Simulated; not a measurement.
# BaO2, r2SCAN: a self-consistent calculation at fixed positions

Program: an electronic-structure code (development build), plane waves with its own PAW datasets. The cell matches entry 2001842 of the Crystallography Open Database, at 1.037 times its volume per atom.

## Input

Lengths are in Å, energies in eV and positions fractional. Keys for the starting density, mixing and convergence are left out.

```yaml
crystal:
  lattice:
    - [-1.92400337, 1.92400337, 3.43067373]
    - [1.92400337, -1.92400337, 3.43067373]
    - [1.92400337, 1.92400337, -3.43067373]
  atoms:
    - { symbol: Ba, position: [0.0, 0.0, 0.0] }
    - { symbol: O, position: [0.3907, 0.3907, 0.0] }
    - { symbol: O, position: [0.6093, 0.6093, 0.0] }
kpoints:
  mp_grid: { grid: [5, 5, 7], shift: [0.5, 0.5, 0.5] }
magnetization:
  spin_polarized: false
scf:
  occupations: { method: fermi_dirac }
  lower_state_search: "off"
hamiltonian:
  pseudopotentials: { kind: paw }
  xc: r2scan
basis:
  ecutwfc: 500
```

## Result

- Free energy: -7102.6779 eV per cell, -2367.5593 eV per atom (its zero depends on the PAW datasets)
- Energy extrapolated to zero smearing: -7102.6779 eV per cell
- Valence electrons: 22
- k-points at the start of the run: 54
- Spin: not polarised

Electrons near each atom are the smooth valence density's integral over a sphere (radii in Å: Ba 1.40, O 0.95). The spheres may overlap, only waves up to 11 Å⁻¹ are summed, and the values aren't ionic charges.

| Atom | Electrons |
|---|---|
| Ba 1 | 7.38 |
| O 2 | 5.66 |
| O 3 | 5.66 |

Long-wave Fourier components of the smooth valence density, as its integral over the cell times exp(-iG·r), in electrons:

| h k l | d, Å | Re | Im |
|---|---|---|---|
| 1 1 -1 | 3.431 | 5.96 | 0.00 |
| 0 1 0 | 3.356 | -3.15 | 0.00 |
| 0 1 -1 | 3.356 | -3.15 | 0.00 |
| 1 0 0 | 3.356 | -3.15 | 0.00 |
| 1 0 -1 | 3.356 | -3.15 | 0.00 |
| 0 0 1 | 2.721 | 11.0 | 0.00 |
| 1 -1 0 | 2.721 | 11.0 | 0.00 |
| 1 1 -2 | 2.132 | 2.49 | 0.00 |
| 2 0 -1 | 2.132 | 2.49 | 0.00 |
| 0 2 -1 | 2.132 | 2.49 | 0.00 |
| 1 1 0 | 2.132 | 2.49 | 0.00 |
| 1 2 -2 | 1.966 | 3.94 | 0.00 |
| 1 2 -1 | 1.966 | 3.94 | 0.00 |
| 2 1 -2 | 1.966 | 3.94 | 0.00 |

This state isn't known to be the ground state.
